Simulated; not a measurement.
# Rh12Sb6, PBE: a self-consistent calculation at fixed positions

Program: an electronic-structure code (development build), plane waves with its own PAW datasets. The cell is a slab in vacuum. It was generated, and needn't be a real material.

## Input

Lengths are in Å, energies in eV and positions fractional. Keys for the starting density, mixing and convergence are left out.

```yaml
crystal:
  lattice:
    - [3.75724, 0.0, 0.0]
    - [0.149989, 3.850305, 0.0]
    - [0.0, 0.0, 29.707469]
  atoms:
    - { symbol: Rh, position: [0.014195, 0.991565, 0.114939] }
    - { symbol: Rh, position: [0.034962, 0.963191, 0.346651] }
    - { symbol: Rh, position: [0.003013, 0.970579, 0.580948] }
    - { symbol: Rh, position: [0.496776, 0.49821, 0.117392] }
    - { symbol: Rh, position: [0.528875, 0.472101, 0.347164] }
    - { symbol: Rh, position: [0.547819, 0.437567, 0.578924] }
    - { symbol: Rh, position: [0.505208, 0.007569, 0.03989] }
    - { symbol: Rh, position: [0.518533, 0.96874, 0.271085] }
    - { symbol: Rh, position: [0.526186, 0.971443, 0.503757] }
    - { symbol: Rh, position: [0.000458, 0.496841, 0.192954] }
    - { symbol: Rh, position: [0.002706, 0.453268, 0.42662] }
    - { symbol: Rh, position: [0.032796, 0.446162, 0.651777] }
    - { symbol: Sb, position: [0.518206, 0.97721, 0.180386] }
    - { symbol: Sb, position: [0.513785, 0.962248, 0.410355] }
    - { symbol: Sb, position: [0.52488, 0.947387, 0.64398] }
    - { symbol: Sb, position: [0.012535, 0.4817, 0.052412] }
    - { symbol: Sb, position: [0.026492, 0.486125, 0.285028] }
    - { symbol: Sb, position: [0.020845, 0.451359, 0.514143] }
kpoints:
  mp_grid: { grid: [5, 5, 1], shift: [0.0, 0.0, 0.0] }
magnetization:
  spin_polarized: false
scf:
  occupations: { method: fermi_dirac }
  lower_state_search: "off"
hamiltonian:
  pseudopotentials: { kind: paw }
  xc: pbe
basis:
  ecutwfc: 420
```

## Result

- Free energy: -115742.6831 eV per cell, -6430.1491 eV per atom (its zero depends on the PAW datasets)
- Energy extrapolated to zero smearing: -115742.3537 eV per cell
- Valence electrons: 294
- k-points at the start of the run: 13
- Spin: not polarised

Electrons near each atom are the smooth valence density's integral over a sphere (radii in Å: Rh 1.40, Sb 1.40). The spheres may overlap, only waves up to 11 Å⁻¹ are summed, and the values aren't ionic charges.

| Atom | Electrons |
|---|---|
| Rh 1 | 16.48 |
| Rh 2 | 16.53 |
| Rh 3 | 16.52 |
| Rh 4 | 16.48 |
| Rh 5 | 16.52 |
| Rh 6 | 16.51 |
| Rh 7 | 16.21 |
| Rh 8 | 16.31 |
| Rh 9 | 16.31 |
| Rh 10 | 16.30 |
| Rh 11 | 16.30 |
| Rh 12 | 16.27 |
| Sb 13 | 13.38 |
| Sb 14 | 13.36 |
| Sb 15 | 13.34 |
| Sb 16 | 13.33 |
| Sb 17 | 13.41 |
| Sb 18 | 13.39 |

Long-wave Fourier components of the smooth valence density, as its integral over the cell times exp(-iG·r), in electrons:

| h k l | d, Å | Re | Im |
|---|---|---|---|
| 0 0 1 | 29.707 | -65.0 | -91.9 |
| 0 0 2 | 14.854 | 23.4 | -65.2 |
| 0 0 3 | 9.902 | 14.4 | -2.44 |
| 0 0 4 | 7.427 | -42.8 | -36.1 |
| 0 0 5 | 5.941 | 0.56 | -7.24 |
| 0 0 6 | 4.951 | 8.16 | -1.01 |
| 0 0 7 | 4.244 | -10.5 | -8.28 |
| 0 1 0 | 3.850 | 1.00 | -3.22 |
| 0 1 1 | 3.818 | 8.07 | 2.08 |
| 0 1 -1 | 3.818 | -1.77 | 4.60 |
| 1 0 0 | 3.754 | 0.39 | 2.55 |
| 0 1 2 | 3.727 | 2.00 | -5.93 |
| 0 1 -2 | 3.727 | 7.76 | -7.70 |
| 1 0 1 | 3.725 | -5.28 | -1.45 |

This state isn't known to be the ground state.
